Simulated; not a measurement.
# AgMg2La, a composed functional: a self-consistent calculation at fixed positions

Program: an electronic-structure code (development build), plane waves with its own PAW datasets. The cell is a known structure type with other elements put in, then strained and with its atoms displaced. It was generated, and needn't be a real material.

## Input

Lengths are in Å, energies in eV and positions fractional. Keys for the starting density, mixing and convergence are left out.

```yaml
crystal:
  lattice:
    - [0.106141, 3.664673, 3.649521]
    - [3.651371, 0.140891, 3.614771]
    - [3.733234, 3.711785, 0.059028]
  atoms:
    - { symbol: Ag, position: [0.010105, 0.984602, 0.997696] }
    - { symbol: Mg, position: [0.252205, 0.267034, 0.23668] }
    - { symbol: Mg, position: [0.75732, 0.753407, 0.743889] }
    - { symbol: La, position: [0.48677, 0.508076, 0.495278] }
kpoints:
  mp_grid: { grid: [4, 5, 4], shift: [0.5, 0.0, 0.0] }
magnetization:
  spin_polarized: false
scf:
  occupations: { method: fermi_dirac }
  lower_state_search: "off"
hamiltonian:
  pseudopotentials: { kind: paw }
  xc: { exchange: { rpbe: 0.31, rpw86: 0.69 }, correlation: pbesol }
basis:
  ecutwfc: 420
```

## Result

- Free energy: -17804.0239 eV per cell, -4451.0060 eV per atom (its zero depends on the PAW datasets)
- Energy extrapolated to zero smearing: -17803.9908 eV per cell
- Valence electrons: 50
- k-points at the start of the run: 40
- Spin: not polarised

Electrons near each atom are the smooth valence density's integral over a sphere (radii in Å: Ag 1.40, Mg 1.40, La 1.40). The spheres may overlap, only waves up to 11 Å⁻¹ are summed, and the values aren't ionic charges.

| Atom | Electrons |
|---|---|
| Ag 1 | 18.03 |
| Mg 2 | 8.98 |
| Mg 3 | 8.98 |
| La 4 | 8.32 |

Long-wave Fourier components of the smooth valence density, as its integral over the cell times exp(-iG·r), in electrons:

| h k l | d, Å | Re | Im |
|---|---|---|---|
| 1 1 1 | 4.297 | 9.11 | 0.34 |
| 0 0 1 | 4.204 | 9.43 | 0.06 |
| 1 0 0 | 4.133 | 9.34 | -1.49 |
| 0 1 0 | 4.080 | 8.33 | 1.82 |
| 0 1 1 | 3.635 | 4.08 | 1.52 |
| 1 0 1 | 3.613 | 4.07 | -0.59 |
| 1 1 0 | 3.602 | 4.14 | 2.08 |
| 1 1 2 | 2.632 | 27.6 | 1.35 |
| 2 1 1 | 2.584 | 27.2 | -0.58 |
| 1 2 1 | 2.566 | 26.9 | 0.35 |
| 1 0 -1 | 2.551 | 26.9 | -1.90 |
| 0 1 -1 | 2.519 | 26.5 | -0.95 |
| 1 -1 0 | 2.499 | 26.3 | -0.91 |
| 1 2 2 | 2.230 | 7.01 | 1.44 |

This state isn't known to be the ground state.
